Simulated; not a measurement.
# Cu2Cr4S8, a composed functional: a self-consistent calculation at fixed positions

Program: an electronic-structure code (development build), plane waves with its own PAW datasets. The cell is a known structure type with other elements put in, at an estimated volume. It was generated, and needn't be a real material.

## Input

Lengths are in Å, energies in eV and positions fractional. Keys for the starting density, mixing and convergence are left out.

```yaml
crystal:
  lattice:
    - [0.0, 4.963513, 4.963513]
    - [4.963513, 0.0, 4.963513]
    - [4.963513, 4.963513, 0.0]
  atoms:
    - { symbol: Cu, position: [0.125, 0.125, 0.125] }
    - { symbol: Cu, position: [0.875, 0.875, 0.875] }
    - { symbol: Cr, position: [0.5, 0.5, 0.5] }
    - { symbol: Cr, position: [0.0, 0.5, 0.5] }
    - { symbol: Cr, position: [0.5, 0.5, 0.0] }
    - { symbol: Cr, position: [0.5, 0.0, 0.5] }
    - { symbol: S, position: [0.25739, 0.25739, 0.25739] }
    - { symbol: S, position: [0.27217, 0.74261, 0.74261] }
    - { symbol: S, position: [0.25739, 0.25739, 0.72783] }
    - { symbol: S, position: [0.74261, 0.27217, 0.74261] }
    - { symbol: S, position: [0.72783, 0.25739, 0.25739] }
    - { symbol: S, position: [0.74261, 0.74261, 0.74261] }
    - { symbol: S, position: [0.25739, 0.72783, 0.25739] }
    - { symbol: S, position: [0.74261, 0.74261, 0.27217] }
kpoints:
  mp_grid: { grid: [3, 3, 3], shift: [0.0, 0.0, 0.0] }
magnetization:
  spin_polarized: false
scf:
  occupations: { method: gaussian, width: 0.023 }
  lower_state_search: "off"
hamiltonian:
  pseudopotentials: { kind: paw }
  xc: { exchange: pbe, correlation: pbe }
basis:
  ecutwfc: 420
```

## Result

- Free energy: -33982.7199 eV per cell, -2427.3371 eV per atom (its zero depends on the PAW datasets)
- Energy extrapolated to zero smearing: -33982.7134 eV per cell
- Valence electrons: 142
- k-points at the start of the run: 4
- Spin: not polarised

Electrons near each atom are the smooth valence density's integral over a sphere (radii in Å: Cu 1.40, Cr 1.40, S 1.32). The spheres may overlap, only waves up to 11 Å⁻¹ are summed, and the values aren't ionic charges.

| Atom | Electrons |
|---|---|
| Cu 1 | 18.81 |
| Cu 2 | 18.81 |
| Cr 3 | 13.45 |
| Cr 4 | 13.45 |
| Cr 5 | 13.45 |
| Cr 6 | 13.45 |
| S 7 | 5.41 |
| S 8 | 5.41 |
| S 9 | 5.41 |
| S 10 | 5.41 |
| S 11 | 5.41 |
| S 12 | 5.41 |
| S 13 | 5.41 |
| S 14 | 5.41 |

Long-wave Fourier components of the smooth valence density, as its integral over the cell times exp(-iG·r), in electrons:

| h k l | d, Å | Re | Im |
|---|---|---|---|
| 0 1 0 | 5.731 | -2.51 | 0.00 |
| 1 0 0 | 5.731 | -2.51 | 0.00 |
| 1 1 1 | 5.731 | 2.51 | 0.00 |
| 0 0 1 | 5.731 | -2.51 | 0.00 |
| 0 1 -1 | 3.510 | 31.0 | 0.00 |
| 1 0 -1 | 3.510 | 31.0 | 0.00 |
| 1 1 2 | 3.510 | -31.0 | 0.00 |
| 1 2 1 | 3.510 | -31.0 | 0.00 |
| 1 -1 0 | 3.510 | 31.0 | 0.00 |
| 2 1 1 | 3.510 | -31.0 | 0.00 |
| 0 2 1 | 2.993 | -38.6 | 0.00 |
| 1 2 0 | 2.993 | -38.6 | 0.00 |
| 1 2 2 | 2.993 | -38.6 | 0.00 |
| 2 0 1 | 2.993 | -38.6 | 0.00 |

This state isn't known to be the ground state.
